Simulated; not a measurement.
# Pd4Bi7, r2SCAN: a self-consistent calculation at fixed positions

Program: an electronic-structure code (development build), plane waves with its own PAW datasets. The cell is a crystal's, with a point defect. It was generated, and needn't be a real material.

## Input

Lengths are in Å, energies in eV and positions fractional. Keys for the starting density, mixing and convergence are left out.

```yaml
crystal:
  lattice:
    - [-0.026196, 6.59046, 0.042032]
    - [6.483466, -0.026196, -0.000646]
    - [1.628039, -1.694742, -6.403669]
  atoms:
    - { symbol: Pd, position: [0.994751, 0.94467, 0.986925] }
    - { symbol: Pd, position: [0.025651, 0.480198, 0.037967] }
    - { symbol: Pd, position: [0.529773, 0.004532, 0.010669] }
    - { symbol: Pd, position: [0.446553, 0.448649, 0.046818] }
    - { symbol: Bi, position: [0.281474, 0.200466, 0.262772] }
    - { symbol: Bi, position: [0.304709, 0.688688, 0.293358] }
    - { symbol: Bi, position: [0.830915, 0.210461, 0.270749] }
    - { symbol: Bi, position: [0.816687, 0.641066, 0.330157] }
    - { symbol: Bi, position: [0.154765, 0.292381, 0.72579] }
    - { symbol: Bi, position: [0.182542, 0.766138, 0.725574] }
    - { symbol: Bi, position: [0.690806, 0.836463, 0.707587] }
kpoints:
  mp_grid: { grid: [3, 3, 3], shift: [0.5, 0.5, 0.0] }
magnetization:
  spin_polarized: false
scf:
  occupations: { method: fermi_dirac, width: 0.0441 }
  lower_state_search: "off"
hamiltonian:
  pseudopotentials: { kind: paw }
  xc: r2scan
basis:
  ecutwfc: 500
```

## Result

- Free energy: -114818.7470 eV per cell, -10438.0679 eV per atom (its zero depends on the PAW datasets)
- Energy extrapolated to zero smearing: -114818.7328 eV per cell
- Valence electrons: 177
- k-points at the start of the run: 14
- Spin: not polarised

Electrons near each atom are the smooth valence density's integral over a sphere (radii in Å: Pd 1.40, Bi 1.40). The spheres may overlap, only waves up to 11 Å⁻¹ are summed, and the values aren't ionic charges.

| Atom | Electrons |
|---|---|
| Pd 1 | 17.38 |
| Pd 2 | 17.61 |
| Pd 3 | 17.18 |
| Pd 4 | 17.56 |
| Bi 5 | 13.17 |
| Bi 6 | 12.89 |
| Bi 7 | 12.97 |
| Bi 8 | 12.84 |
| Bi 9 | 12.84 |
| Bi 10 | 12.89 |
| Bi 11 | 12.83 |

Long-wave Fourier components of the smooth valence density, as its integral over the cell times exp(-iG·r), in electrons:

| h k l | d, Å | Re | Im |
|---|---|---|---|
| 0 0 1 | 6.393 | 44.3 | -19.5 |
| 1 0 0 | 6.362 | 13.3 | -16.3 |
| 0 1 0 | 6.284 | -1.23 | 6.28 |
| 1 0 -1 | 5.246 | -6.48 | -12.7 |
| 0 1 1 | 5.160 | -12.5 | 6.87 |
| 1 1 0 | 4.603 | -14.6 | 13.6 |
| 1 -1 -1 | 4.375 | 7.31 | -5.62 |
| 1 -1 0 | 4.349 | 2.64 | 13.1 |
| 1 0 1 | 4.016 | 3.21 | -0.01 |
| 0 1 -1 | 4.015 | 17.5 | -22.6 |
| 1 1 -1 | 3.751 | 4.97 | 25.3 |
| 1 1 1 | 3.720 | -4.19 | 9.50 |
| 1 0 -2 | 3.212 | 0.71 | 2.58 |
| 2 0 -1 | 3.201 | 11.3 | -5.66 |

This state isn't known to be the ground state.
